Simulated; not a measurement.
# Pt2Mn2F12, PBE: a self-consistent calculation at fixed positions

Program: an electronic-structure code (development build), plane waves with its own PAW datasets. The cell is a known structure type with other elements put in, at an estimated volume. It was generated, and needn't be a real material.

## Input

Lengths are in Å, energies in eV and positions fractional. Keys for the starting density, mixing and convergence are left out.

```yaml
crystal:
  lattice:
    - [2.54856384, 4.41424508, 0.0]
    - [-2.54856384, 1.47141839, 4.69275263]
    - [5.09712768, -2.94282668, 4.69275263]
  atoms:
    - { symbol: Pt, position: [0.0, 0.0, 0.0] }
    - { symbol: Pt, position: [0.5, 0.5, 0.5] }
    - { symbol: Mn, position: [0.0, 0.0, 0.5] }
    - { symbol: Mn, position: [0.5, 0.5, 0.0] }
    - { symbol: F, position: [0.1805, 0.6955, 0.0555] }
    - { symbol: F, position: [0.6805, 0.1955, 0.5555] }
    - { symbol: F, position: [0.1175, 0.9935, 0.7575] }
    - { symbol: F, position: [0.6175, 0.4935, 0.2575] }
    - { symbol: F, position: [0.202, 0.313, 0.438] }
    - { symbol: F, position: [0.702, 0.813, 0.938] }
    - { symbol: F, position: [0.3195, 0.8045, 0.4445] }
    - { symbol: F, position: [0.8195, 0.3045, 0.9445] }
    - { symbol: F, position: [0.3825, 0.5065, 0.7425] }
    - { symbol: F, position: [0.8825, 0.0065, 0.2425] }
    - { symbol: F, position: [0.298, 0.187, 0.062] }
    - { symbol: F, position: [0.798, 0.687, 0.562] }
kpoints:
  mp_grid: { grid: [4, 3, 3], shift: [0.5, 0.0, 0.0] }
magnetization:
  spin_polarized: true
  magnetic_field: 176.1
scf:
  occupations: { method: fermi_dirac }
hamiltonian:
  pseudopotentials: { kind: paw }
  xc: pbe
basis:
  ecutwfc: 420
```

## Result

- Free energy: -42538.8521 eV per cell, -2658.6783 eV per atom (its zero depends on the PAW datasets)
- Energy extrapolated to zero smearing: -42538.8493 eV per cell
- Valence electrons: 150
- k-points at the start of the run: 18
- Spin: collinear
- Total spin moment of the cell: about 10.0 μB

Electrons near each atom are the smooth valence density's integral over a sphere (radii in Å: Pt 1.40, Mn 1.40, F 0.96). The spheres may overlap, only waves up to 11 Å⁻¹ are summed, and the values aren't ionic charges. The spin moments are the program's own, from other spheres that don't overlap.

| Atom | Electrons | Spin moment, μB |
|---|---|---|
| Pt 1 | 17.72 | 0.17 |
| Pt 2 | 17.72 | 0.17 |
| Mn 3 | 14.42 | 3.92 |
| Mn 4 | 14.42 | 3.92 |
| F 5 | 6.75 | 0.04 |
| F 6 | 6.75 | 0.04 |
| F 7 | 6.75 | 0.04 |
| F 8 | 6.75 | 0.04 |
| F 9 | 6.75 | 0.04 |
| F 10 | 6.75 | 0.04 |
| F 11 | 6.75 | 0.04 |
| F 12 | 6.75 | 0.04 |
| F 13 | 6.75 | 0.04 |
| F 14 | 6.75 | 0.04 |
| F 15 | 6.75 | 0.04 |
| F 16 | 6.75 | 0.04 |

Long-wave Fourier components of the smooth valence density, as its integral over the cell times exp(-iG·r), in electrons:

| h k l | d, Å | Re | Im |
|---|---|---|---|
| 0 1 1 | 4.693 | 3.82 | 0.00 |
| 1 0 -1 | 4.212 | 6.68 | 0.00 |
| 1 0 1 | 4.212 | 6.68 | 0.00 |
| 0 1 -1 | 4.212 | 6.68 | 0.00 |
| 1 1 0 | 3.740 | 59.1 | 0.00 |
| 1 -1 0 | 3.740 | 59.1 | 0.00 |
| 0 0 2 | 3.740 | 59.1 | 0.00 |
| 1 1 2 | 2.752 | 29.1 | 0.00 |
| 0 2 0 | 2.752 | 29.1 | 0.00 |
| 1 -1 -2 | 2.752 | 29.1 | 0.00 |
| 2 0 0 | 2.549 | 9.61 | 0.00 |
| 1 1 -2 | 2.549 | 9.61 | 0.00 |
| 1 -1 2 | 2.549 | 9.61 | 0.00 |
| 1 2 1 | 2.374 | -3.86 | 0.00 |

This state isn't known to be the ground state.
